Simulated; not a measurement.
# Mo3S8Ga, LDA: a self-consistent calculation at fixed positions

Program: an electronic-structure code (development build), plane waves with its own PAW datasets. The cell is a crystal's, with a point defect. It was generated, and needn't be a real material.

## Input

Lengths are in Å, energies in eV and positions fractional. Keys for the starting density, mixing and convergence are left out.

```yaml
crystal:
  lattice:
    - [0.133096, 5.022901, 4.827567]
    - [5.024997, 0.125964, 4.8347]
    - [4.949557, 4.954594, 0.201404]
  atoms:
    - { symbol: Mo, position: [0.405618, 0.389089, 0.39455] }
    - { symbol: Mo, position: [0.805458, 0.379801, 0.410552] }
    - { symbol: Mo, position: [0.375097, 0.806268, 0.414696] }
    - { symbol: S, position: [0.623648, 0.640831, 0.656462] }
    - { symbol: S, position: [0.085144, 0.628962, 0.638353] }
    - { symbol: S, position: [0.641163, 0.620622, 0.103085] }
    - { symbol: S, position: [0.651494, 0.087456, 0.622748] }
    - { symbol: S, position: [0.133454, 0.110569, 0.151115] }
    - { symbol: S, position: [0.576805, 0.130764, 0.157614] }
    - { symbol: S, position: [0.139523, 0.132421, 0.61042] }
    - { symbol: S, position: [0.113228, 0.604795, 0.141567] }
    - { symbol: Ga, position: [0.010678, 0.993654, 0.997542] }
kpoints:
  mp_grid: { grid: [3, 3, 4], shift: [0.0, 0.5, 0.0] }
magnetization:
  spin_polarized: false
scf:
  occupations: { method: fermi_dirac, width: 0.0679 }
  lower_state_search: "off"
hamiltonian:
  pseudopotentials: { kind: paw }
  xc: lda
basis:
  ecutwfc: 420
```

## Result

- Free energy: -25197.7108 eV per cell, -2099.8092 eV per atom (its zero depends on the PAW datasets)
- Energy extrapolated to zero smearing: -25197.6565 eV per cell
- Valence electrons: 103
- k-points at the start of the run: 19
- Spin: not polarised

Electrons near each atom are the smooth valence density's integral over a sphere (radii in Å: Mo 1.40, S 1.32, Ga 1.40). The spheres may overlap, only waves up to 11 Å⁻¹ are summed, and the values aren't ionic charges.

| Atom | Electrons |
|---|---|
| Mo 1 | 12.86 |
| Mo 2 | 12.81 |
| Mo 3 | 12.73 |
| S 4 | 5.12 |
| S 5 | 5.36 |
| S 6 | 5.55 |
| S 7 | 5.46 |
| S 8 | 5.33 |
| S 9 | 5.30 |
| S 10 | 5.50 |
| S 11 | 5.36 |
| Ga 12 | 12.55 |

Long-wave Fourier components of the smooth valence density, as its integral over the cell times exp(-iG·r), in electrons:

| h k l | d, Å | Re | Im |
|---|---|---|---|
| 1 1 1 | 5.787 | -2.35 | 1.08 |
| 0 1 0 | 5.590 | -1.27 | -3.25 |
| 1 0 0 | 5.578 | -1.90 | -4.15 |
| 0 0 1 | 5.470 | -17.7 | -19.2 |
| 1 0 1 | 4.923 | 15.6 | 9.72 |
| 0 1 1 | 4.917 | 12.8 | 11.1 |
| 1 1 0 | 4.724 | 18.3 | -9.67 |
| 1 1 2 | 3.497 | 20.1 | 5.31 |
| 1 2 1 | 3.482 | 3.96 | 0.80 |
| 2 1 1 | 3.478 | 4.55 | -0.52 |
| 1 -1 0 | 3.461 | 3.11 | -3.45 |
| 0 1 -1 | 3.343 | 19.6 | -2.11 |
| 1 0 -1 | 3.336 | 19.8 | -4.85 |
| 2 1 2 | 3.012 | 14.2 | 2.76 |

This state isn't known to be the ground state.
